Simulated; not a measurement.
# Ir2Eu4Ga6, PBE: a self-consistent calculation at fixed positions

Program: an electronic-structure code (development build), plane waves with its own PAW datasets. The cell matches entry 8102952 of the Crystallography Open Database, at 1.026 times its volume per atom.

## Input

Lengths are in Å, energies in eV and positions fractional. Keys for the starting density, mixing and convergence are left out.

```yaml
crystal:
  lattice:
    - [5.726553, 0.0, 0.0]
    - [-2.863277, 4.959345, 0.0]
    - [0.0, 0.0, 8.764647]
  atoms:
    - { symbol: Ir, position: [0.0, 0.0, 0.0] }
    - { symbol: Ir, position: [0.0, 0.0, 0.5] }
    - { symbol: Eu, position: [0.66667, 0.33333, 0.55235] }
    - { symbol: Eu, position: [0.33334, 0.66667, 0.05235] }
    - { symbol: Eu, position: [0.66667, 0.33333, 0.94765] }
    - { symbol: Eu, position: [0.33333, 0.66666, 0.44765] }
    - { symbol: Ga, position: [0.3178, 0.1589, 0.25] }
    - { symbol: Ga, position: [0.1589, 0.3178, 0.75] }
    - { symbol: Ga, position: [0.8411, 0.1589, 0.25] }
    - { symbol: Ga, position: [0.6822, 0.8411, 0.75] }
    - { symbol: Ga, position: [0.8411, 0.6822, 0.25] }
    - { symbol: Ga, position: [0.1589, 0.8411, 0.75] }
kpoints:
  mp_grid: { grid: [4, 4, 2], shift: [0.0, 0.0, 0.5] }
magnetization:
  spin_polarized: false
scf:
  occupations: { method: fermi_dirac }
  lower_state_search: "off"
hamiltonian:
  pseudopotentials: { kind: paw }
  xc: pbe
basis:
  ecutwfc: 420
```

## Result

- Free energy: -81616.7208 eV per cell, -6801.3934 eV per atom (its zero depends on the PAW datasets)
- Energy extrapolated to zero smearing: -81615.0995 eV per cell
- Valence electrons: 180
- k-points at the start of the run: 4
- Spin: not polarised

Electrons near each atom are the smooth valence density's integral over a sphere (radii in Å: Ir 1.40, Eu 1.40, Ga 1.40). The spheres may overlap, only waves up to 11 Å⁻¹ are summed, and the values aren't ionic charges.

| Atom | Electrons |
|---|---|
| Ir 1 | 15.85 |
| Ir 2 | 15.85 |
| Eu 3 | 14.75 |
| Eu 4 | 14.75 |
| Eu 5 | 14.75 |
| Eu 6 | 14.75 |
| Ga 7 | 12.07 |
| Ga 8 | 12.07 |
| Ga 9 | 12.07 |
| Ga 10 | 12.07 |
| Ga 11 | 12.07 |
| Ga 12 | 12.07 |

Long-wave Fourier components of the smooth valence density, as its integral over the cell times exp(-iG·r), in electrons:

| h k l | d, Å | Re | Im |
|---|---|---|---|
| 0 1 0 | 4.959 | 16.1 | 0.00 |
| 1 0 0 | 4.959 | 16.1 | 0.00 |
| 1 -1 0 | 4.959 | 16.1 | 0.00 |
| 0 0 2 | 4.382 | 1.68 | 0.00 |
| 0 1 1 | 4.316 | -2.60 | 0.00 |
| 0 1 -1 | 4.316 | 2.60 | 0.00 |
| 1 0 1 | 4.316 | 2.60 | 0.00 |
| 1 0 -1 | 4.316 | -2.60 | 0.00 |
| 1 -1 1 | 4.316 | -2.60 | 0.00 |
| 1 -1 -1 | 4.316 | 2.60 | 0.00 |
| 0 1 2 | 3.284 | -7.43 | 0.00 |
| 0 1 -2 | 3.284 | -7.43 | 0.00 |
| 1 0 2 | 3.284 | -7.43 | 0.00 |
| 1 0 -2 | 3.284 | -7.43 | 0.00 |

This state isn't known to be the ground state.
